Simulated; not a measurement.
# Rh3Al2LiBr4, a composed functional: a self-consistent calculation at fixed positions

Program: an electronic-structure code (development build), plane waves with its own PAW datasets. The cell is a stack of two films. It was generated, and needn't be a real material.

## Input

Lengths are in Å, energies in eV and positions fractional. Keys for the starting density, mixing and convergence are left out.

```yaml
crystal:
  lattice:
    - [4.054557, -0.055218, 0.010415]
    - [-1.979455, -3.490482, -0.008401]
    - [0.040686, 0.014406, 15.879263]
  atoms:
    - { symbol: Rh, position: [0.092723, 0.915988, 0.209202] }
    - { symbol: Al, position: [0.74681, 0.231503, 0.166031] }
    - { symbol: Al, position: [0.030509, 0.909609, 0.032936] }
    - { symbol: Li, position: [0.427296, 0.595235, 0.095303] }
    - { symbol: Rh, position: [0.586263, 0.946131, 0.312359] }
    - { symbol: Rh, position: [0.940665, 0.633095, 0.66399] }
    - { symbol: Br, position: [0.627296, 0.955535, 0.585464] }
    - { symbol: Br, position: [0.909123, 0.616287, 0.929939] }
    - { symbol: Br, position: [0.921085, 0.612068, 0.395003] }
    - { symbol: Br, position: [0.256334, 0.306359, 0.750705] }
kpoints:
  mp_grid: { grid: [5, 5, 2], shift: [0.0, 0.0, 0.5] }
magnetization:
  spin_polarized: false
scf:
  occupations: { method: gaussian, width: 0.0526 }
  lower_state_search: "off"
hamiltonian:
  pseudopotentials: { kind: paw }
  xc:
    exchange: { pbe: { weight: 1.0, kappa: 0.993, mu: 0.129 } }
    correlation: pbe
basis:
  ecutwfc: 420
```

## Result

- Free energy: -31191.5784 eV per cell, -3119.1578 eV per atom (its zero depends on the PAW datasets)
- Energy extrapolated to zero smearing: -31191.5661 eV per cell
- Valence electrons: 88
- k-points at the start of the run: 25
- Spin: not polarised

Electrons near each atom are the smooth valence density's integral over a sphere (radii in Å: Rh 1.40, Al 1.40, Li 1.40, Br 1.40). The spheres may overlap, only waves up to 11 Å⁻¹ are summed, and the values aren't ionic charges.

| Atom | Electrons |
|---|---|
| Rh 1 | 16.36 |
| Al 2 | 2.43 |
| Al 3 | 2.62 |
| Li 4 | 3.08 |
| Rh 5 | 16.06 |
| Rh 6 | 15.93 |
| Br 7 | 6.01 |
| Br 8 | 6.28 |
| Br 9 | 6.00 |
| Br 10 | 6.00 |

Long-wave Fourier components of the smooth valence density, as its integral over the cell times exp(-iG·r), in electrons:

| h k l | d, Å | Re | Im |
|---|---|---|---|
| 0 0 1 | 15.879 | -9.17 | -13.0 |
| 0 0 2 | 7.939 | -28.3 | -10.8 |
| 0 0 3 | 5.293 | 20.1 | 13.5 |
| 0 0 4 | 3.970 | -4.38 | 10.2 |
| 1 0 0 | 3.554 | 13.6 | 6.49 |
| 0 1 0 | 3.517 | 9.59 | 22.0 |
| 1 -1 0 | 3.471 | -6.24 | -13.9 |
| 1 0 1 | 3.471 | 0.66 | -0.32 |
| 1 0 -1 | 3.466 | 4.13 | -16.6 |
| 0 1 -1 | 3.435 | -6.38 | 21.3 |
| 0 1 1 | 3.433 | 3.66 | -29.2 |
| 1 -1 1 | 3.395 | 14.2 | -1.52 |
| 1 -1 -1 | 3.388 | 3.43 | -3.74 |
| 1 0 2 | 3.248 | -9.40 | -8.26 |

This state isn't known to be the ground state.
